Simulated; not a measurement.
# BaNa2Cu2, PBE: a self-consistent calculation at fixed positions

Program: an electronic-structure code (development build), plane waves with its own PAW datasets. The cell is a known structure type with other elements put in, at an estimated volume. It was generated, and needn't be a real material.

## Input

Lengths are in Å, energies in eV and positions fractional. Keys for the starting density, mixing and convergence are left out.

```yaml
crystal:
  lattice:
    - [0.0, 3.992652, 0.0]
    - [3.992652, 0.0, 0.0]
    - [1.996326, 1.996326, -6.515484]
  atoms:
    - { symbol: Ba, position: [0.0, 0.0, 0.0] }
    - { symbol: Na, position: [0.3614, 0.3614, 0.2772] }
    - { symbol: Na, position: [0.6386, 0.6386, 0.7228] }
    - { symbol: Cu, position: [0.75, 0.25, 0.5] }
    - { symbol: Cu, position: [0.25, 0.75, 0.5] }
kpoints:
  mp_grid: { grid: [5, 5, 3], shift: [0.5, 0.5, 0.0] }
magnetization:
  spin_polarized: false
scf:
  occupations: { method: fermi_dirac, width: 0.1205 }
  lower_state_search: "off"
hamiltonian:
  pseudopotentials: { kind: paw }
  xc: pbe
basis:
  ecutwfc: 420
```

## Result

- Free energy: -22169.4285 eV per cell, -4433.8857 eV per atom (its zero depends on the PAW datasets)
- Energy extrapolated to zero smearing: -22169.3556 eV per cell
- Valence electrons: 66
- k-points at the start of the run: 24
- Spin: not polarised

Electrons near each atom are the smooth valence density's integral over a sphere (radii in Å: Ba 1.40, Na 1.40, Cu 1.40). The spheres may overlap, only waves up to 11 Å⁻¹ are summed, and the values aren't ionic charges.

| Atom | Electrons |
|---|---|
| Ba 1 | 7.46 |
| Na 2 | 8.73 |
| Na 3 | 8.73 |
| Cu 4 | 18.33 |
| Cu 5 | 18.33 |

Long-wave Fourier components of the smooth valence density, as its integral over the cell times exp(-iG·r), in electrons:

| h k l | d, Å | Re | Im |
|---|---|---|---|
| 0 0 1 | 6.516 | -30.9 | 0.00 |
| 0 1 0 | 3.817 | -4.49 | 0.00 |
| 0 1 1 | 3.817 | -4.49 | 0.00 |
| 1 0 0 | 3.817 | -4.49 | 0.00 |
| 1 0 1 | 3.817 | -4.49 | 0.00 |
| 0 0 2 | 3.258 | 21.2 | 0.00 |
| 0 1 2 | 2.939 | 14.6 | 0.00 |
| 0 1 -1 | 2.939 | 14.6 | 0.00 |
| 1 0 2 | 2.939 | 14.6 | 0.00 |
| 1 0 -1 | 2.939 | 14.6 | 0.00 |
| 1 1 1 | 2.823 | -12.3 | 0.00 |
| 1 -1 0 | 2.823 | -12.3 | 0.00 |
| 1 1 0 | 2.591 | 27.4 | 0.00 |
| 1 1 2 | 2.591 | 27.4 | 0.00 |

This state isn't known to be the ground state.
